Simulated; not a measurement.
# SnSe4Ag2Zn, PBE with spin-orbit coupling: a self-consistent calculation at fixed positions

Program: an electronic-structure code (development build), plane waves with its own PAW datasets. The cell is a known structure type with other elements put in, at an estimated volume. It was generated, and needn't be a real material.

## Input

Lengths are in Å, energies in eV and positions fractional. Keys for the starting density, mixing and convergence are left out.

```yaml
crystal:
  lattice:
    - [0.0, 5.852283, 0.0]
    - [5.852283, 0.0, 0.0]
    - [2.926142, 2.926142, -5.832427]
  atoms:
    - { symbol: Sn, position: [0.5, 0.5, 0.0] }
    - { symbol: Se, position: [0.6301, 0.6301, 0.2572] }
    - { symbol: Se, position: [0.3699, 0.8873, 0.7428] }
    - { symbol: Se, position: [0.1127, 0.1127, 0.2572] }
    - { symbol: Se, position: [0.8873, 0.3699, 0.7428] }
    - { symbol: Ag, position: [0.75, 0.25, 0.5] }
    - { symbol: Ag, position: [0.25, 0.75, 0.5] }
    - { symbol: Zn, position: [0.0, 0.0, 0.0] }
kpoints:
  mp_grid: { grid: [4, 4, 3], shift: [0.0, 0.0, 0.5] }
magnetization:
  noncollinear: true
  spin_orbit: true
scf:
  occupations: { method: fermi_dirac }
hamiltonian:
  pseudopotentials: { kind: paw_fr }
  xc: pbe
basis:
  ecutwfc: 420
```

## Result

- Free energy: -46410.5774 eV per cell, -5801.3222 eV per atom (its zero depends on the PAW datasets)
- Energy extrapolated to zero smearing: -46410.5661 eV per cell
- Valence electrons: 128
- k-points at the start of the run: 17
- Spin: spinor wavefunctions, with every site's spin moment under 0.01 μB

Electrons near each atom are the smooth valence density's integral over a sphere (radii in Å: Sn 1.40, Se 1.40, Ag 1.40, Zn 1.40). The spheres may overlap, only waves up to 11 Å⁻¹ are summed, and the values aren't ionic charges.

| Atom | Electrons |
|---|---|
| Sn 1 | 12.26 |
| Se 2 | 15.16 |
| Se 3 | 15.16 |
| Se 4 | 15.16 |
| Se 5 | 15.16 |
| Ag 6 | 18.30 |
| Ag 7 | 18.30 |
| Zn 8 | 11.29 |

Long-wave Fourier components of the smooth valence density, as its integral over the cell times exp(-iG·r), in electrons:

| h k l | d, Å | Re | Im |
|---|---|---|---|
| 0 0 1 | 5.832 | -13.9 | 0.00 |
| 0 1 0 | 5.231 | 1.27 | 0.00 |
| 1 0 0 | 5.231 | 1.27 | 0.00 |
| 0 1 1 | 5.231 | 1.27 | 0.00 |
| 1 0 1 | 5.231 | 1.27 | 0.00 |
| 1 -1 0 | 4.138 | -10.5 | 0.00 |
| 1 1 1 | 4.138 | -10.5 | 0.00 |
| 1 -1 1 | 3.375 | 45.1 | -46.5 |
| 1 -1 -1 | 3.375 | 45.1 | 46.5 |
| 1 1 0 | 3.375 | 45.1 | -46.5 |
| 1 1 2 | 3.375 | 45.1 | 46.5 |
| 0 1 -1 | 3.239 | -1.67 | 0.00 |
| 1 0 -1 | 3.239 | -1.67 | 0.00 |
| 0 1 2 | 3.239 | -1.67 | 0.00 |

This state isn't known to be the ground state.
